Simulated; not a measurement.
# Pt3Y3Mg3, PBE: a self-consistent calculation at fixed positions

Program: an electronic-structure code (development build), plane waves with its own PAW datasets. The cell is a known structure type with other elements put in, then strained and with its atoms displaced. It was generated, and needn't be a real material.

## Input

Lengths are in Å, energies in eV and positions fractional. Keys for the starting density, mixing and convergence are left out.

```yaml
crystal:
  lattice:
    - [7.447615, 0.04951, 0.019145]
    - [-3.680931, 6.455827, -0.017896]
    - [0.010314, -0.005178, 4.026058]
  atoms:
    - { symbol: Pt, position: [0.336797, 0.684433, 0.507679] }
    - { symbol: Pt, position: [0.670171, 0.31725, 0.504449] }
    - { symbol: "Y", position: [0.414548, 0.008802, 0.980797] }
    - { symbol: "Y", position: [0.579115, 0.574803, 0.014861] }
    - { symbol: "Y", position: [0.99006, 0.420542, 0.016504] }
    - { symbol: Pt, position: [0.999563, 0.004978, 0.998073] }
    - { symbol: Mg, position: [0.747769, 0.982183, 0.483015] }
    - { symbol: Mg, position: [0.22393, 0.233327, 0.514381] }
    - { symbol: Mg, position: [0.983054, 0.756733, 0.529231] }
kpoints:
  mp_grid: { grid: [3, 3, 5], shift: [0.0, 0.0, 0.0] }
magnetization:
  spin_polarized: false
scf:
  occupations: { method: fermi_dirac }
  lower_state_search: "off"
hamiltonian:
  pseudopotentials: { kind: paw }
  xc: pbe
basis:
  ecutwfc: 420
```

## Result

- Free energy: -54894.7134 eV per cell, -6099.4126 eV per atom (its zero depends on the PAW datasets)
- Energy extrapolated to zero smearing: -54894.5738 eV per cell
- Valence electrons: 117
- k-points at the start of the run: 23
- Spin: not polarised

Electrons near each atom are the smooth valence density's integral over a sphere (radii in Å: Pt 1.40, Y 1.40, Mg 1.40). The spheres may overlap, only waves up to 11 Å⁻¹ are summed, and the values aren't ionic charges.

| Atom | Electrons |
|---|---|
| Pt 1 | 16.98 |
| Pt 2 | 17.03 |
| Y 3 | 8.88 |
| Y 4 | 8.83 |
| Y 5 | 8.85 |
| Pt 6 | 17.08 |
| Mg 7 | 9.16 |
| Mg 8 | 9.12 |
| Mg 9 | 9.13 |

Long-wave Fourier components of the smooth valence density, as its integral over the cell times exp(-iG·r), in electrons:

| h k l | d, Å | Re | Im |
|---|---|---|---|
| 1 0 0 | 6.494 | 3.67 | 1.74 |
| 0 1 0 | 6.480 | 6.43 | -0.11 |
| 1 -1 0 | 6.420 | 1.74 | -0.01 |
| 0 0 1 | 4.026 | -16.6 | 2.02 |
| 1 1 0 | 3.759 | 22.1 | 0.44 |
| 2 -1 0 | 3.724 | 25.6 | -3.49 |
| 1 -2 0 | 3.716 | 25.2 | 2.53 |
| 1 0 1 | 3.427 | 13.7 | -0.53 |
| 0 1 -1 | 3.424 | 9.75 | -2.58 |
| 1 -1 1 | 3.420 | 15.4 | -1.54 |
| 1 0 -1 | 3.417 | 9.25 | -1.40 |
| 0 1 1 | 3.416 | 8.05 | -0.84 |
| 1 -1 -1 | 3.402 | 10.2 | -1.19 |
| 2 0 0 | 3.247 | 4.35 | 0.50 |

This state isn't known to be the ground state.
